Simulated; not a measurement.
# C8As2Ga2, PBE: a self-consistent calculation at fixed positions

Program: an electronic-structure code (development build), plane waves with its own PAW datasets. The cell is a known structure type with other elements put in, at an estimated volume. It was generated, and needn't be a real material.

## Input

Lengths are in Å, energies in eV and positions fractional. Keys for the starting density, mixing and convergence are left out.

```yaml
crystal:
  lattice:
    - [0.0, 3.87615, 0.0]
    - [6.470302, -1.938075, 0.0]
    - [2.078132, 0.0, -6.434025]
  atoms:
    - { symbol: C, position: [0.11344, 0.27468, 0.4853] }
    - { symbol: C, position: [0.83876, 0.72532, 0.5147] }
    - { symbol: C, position: [0.25313, 0.51886, 0.8539] }
    - { symbol: C, position: [0.73427, 0.48114, 0.1461] }
    - { symbol: As, position: [0.10317, 0.20634, 0.76946] }
    - { symbol: As, position: [0.89683, 0.79366, 0.23054] }
    - { symbol: C, position: [0.37116, 0.72492, 0.201] }
    - { symbol: C, position: [0.64624, 0.27508, 0.799] }
    - { symbol: C, position: [0.08013, 0.10966, 0.1391] }
    - { symbol: C, position: [0.97047, 0.89034, 0.8609] }
    - { symbol: Ga, position: [0.20479, 0.39422, 0.18645] }
    - { symbol: Ga, position: [0.81057, 0.60578, 0.81355] }
kpoints:
  mp_grid: { grid: [5, 3, 3], shift: [0.5, 0.5, 0.0] }
magnetization:
  spin_polarized: false
scf:
  occupations: { method: fermi_dirac }
  lower_state_search: "off"
hamiltonian:
  pseudopotentials: { kind: paw }
  xc: pbe
basis:
  ecutwfc: 420
```

## Result

- Free energy: -19252.4911 eV per cell, -1604.3743 eV per atom (its zero depends on the PAW datasets)
- Energy extrapolated to zero smearing: -19252.3592 eV per cell
- Valence electrons: 88
- k-points at the start of the run: 23
- Spin: not polarised

Electrons near each atom are the smooth valence density's integral over a sphere (radii in Å: C 1.06, As 1.40, Ga 1.40). The spheres may overlap, only waves up to 11 Å⁻¹ are summed, and the values aren't ionic charges.

| Atom | Electrons |
|---|---|
| C 1 | 3.54 |
| C 2 | 3.54 |
| C 3 | 3.56 |
| C 4 | 3.56 |
| As 5 | 14.98 |
| As 6 | 14.98 |
| C 7 | 3.52 |
| C 8 | 3.52 |
| C 9 | 3.50 |
| C 10 | 3.50 |
| Ga 11 | 13.12 |
| Ga 12 | 13.12 |

Long-wave Fourier components of the smooth valence density, as its integral over the cell times exp(-iG·r), in electrons:

| h k l | d, Å | Re | Im |
|---|---|---|---|
| 0 0 1 | 6.434 | 16.3 | 0.00 |
| 0 1 0 | 6.157 | -14.9 | 0.00 |
| 0 1 1 | 5.344 | 7.33 | 0.00 |
| 0 1 -1 | 3.891 | -17.2 | 0.00 |
| 1 0 0 | 3.697 | 29.0 | -0.42 |
| 1 -1 0 | 3.697 | 29.0 | -0.42 |
| 1 0 1 | 3.342 | -2.12 | 0.26 |
| 1 -1 -1 | 3.342 | -2.12 | 0.26 |
| 0 1 2 | 3.297 | 2.03 | 0.00 |
| 0 0 2 | 3.217 | -34.5 | 0.00 |
| 0 2 1 | 3.184 | 29.5 | 0.00 |
| 1 0 -1 | 3.085 | 8.04 | -2.23 |
| 1 -1 1 | 3.085 | 8.04 | -2.23 |
| 0 2 0 | 3.079 | -16.3 | 0.00 |

This state isn't known to be the ground state.
